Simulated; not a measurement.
# ZnHf, a composed functional: a self-consistent calculation at fixed positions

Program: an electronic-structure code (development build), plane waves with its own PAW datasets. The cell is a known structure type with other elements put in, at an estimated volume. It was generated, and needn't be a real material.

## Input

Lengths are in Å, energies in eV and positions fractional. Keys for the starting density, mixing and convergence are left out.

```yaml
crystal:
  lattice:
    - [3.360282, 0.0, 0.0]
    - [0.0, 3.360282, 0.0]
    - [0.0, 0.0, 3.360282]
  atoms:
    - { symbol: Zn, position: [0.5, 0.5, 0.5] }
    - { symbol: Hf, position: [0.0, 0.0, 0.0] }
kpoints:
  mp_grid: { grid: [3, 3, 3], shift: [0, 0, 0] }
magnetization:
  spin_polarized: false
scf:
  occupations: { method: fermi_dirac }
hamiltonian:
  pseudopotentials: { kind: paw }
  xc:
    exchange: hjs_pbesol
    correlation: pbesol
    exx: { coeff: 0.312, omega: 0.187 }
basis:
  ecutwfc: 420
```

## Result

The hybrid ran on the mesh above. Its free energy and density were then corrected to a 5×5×5 mesh, by adding the change that a PBEsol run showed between the two meshes.

- Free energy: -18933.1369 eV per cell, -9466.5684 eV per atom (its zero depends on the PAW datasets)
- Valence electrons: 38
- k-points at the start of the run: 4
- Spin: not polarised

Electrons near each atom are the smooth valence density's integral over a sphere (radii in Å: Zn 1.40, Hf 1.40). The spheres may overlap, only waves up to 11 Å⁻¹ are summed, and the values aren't ionic charges.

| Atom | Electrons |
|---|---|
| Zn 1 | 11.43 |
| Hf 2 | 23.81 |

Long-wave Fourier components of the smooth valence density, as its integral over the cell times exp(-iG·r), in electrons:

| h k l | d, Å | Re | Im |
|---|---|---|---|
| 0 0 1 | 3.360 | 9.54 | 0.00 |
| 0 1 0 | 3.360 | 9.54 | 0.00 |
| 1 0 0 | 3.360 | 9.54 | 0.00 |
| 0 1 1 | 2.376 | 21.7 | 0.00 |
| 0 1 -1 | 2.376 | 21.7 | 0.00 |
| 1 0 1 | 2.376 | 21.7 | 0.00 |
| 1 0 -1 | 2.376 | 21.7 | 0.00 |
| 1 1 0 | 2.376 | 21.7 | 0.00 |
| 1 -1 0 | 2.376 | 21.7 | 0.00 |
| 1 1 1 | 1.940 | 5.53 | 0.00 |
| 1 1 -1 | 1.940 | 5.53 | 0.00 |
| 1 -1 1 | 1.940 | 5.53 | 0.00 |
| 1 -1 -1 | 1.940 | 5.53 | 0.00 |
| 0 0 2 | 1.680 | 15.2 | 0.00 |

This state isn't known to be the ground state.
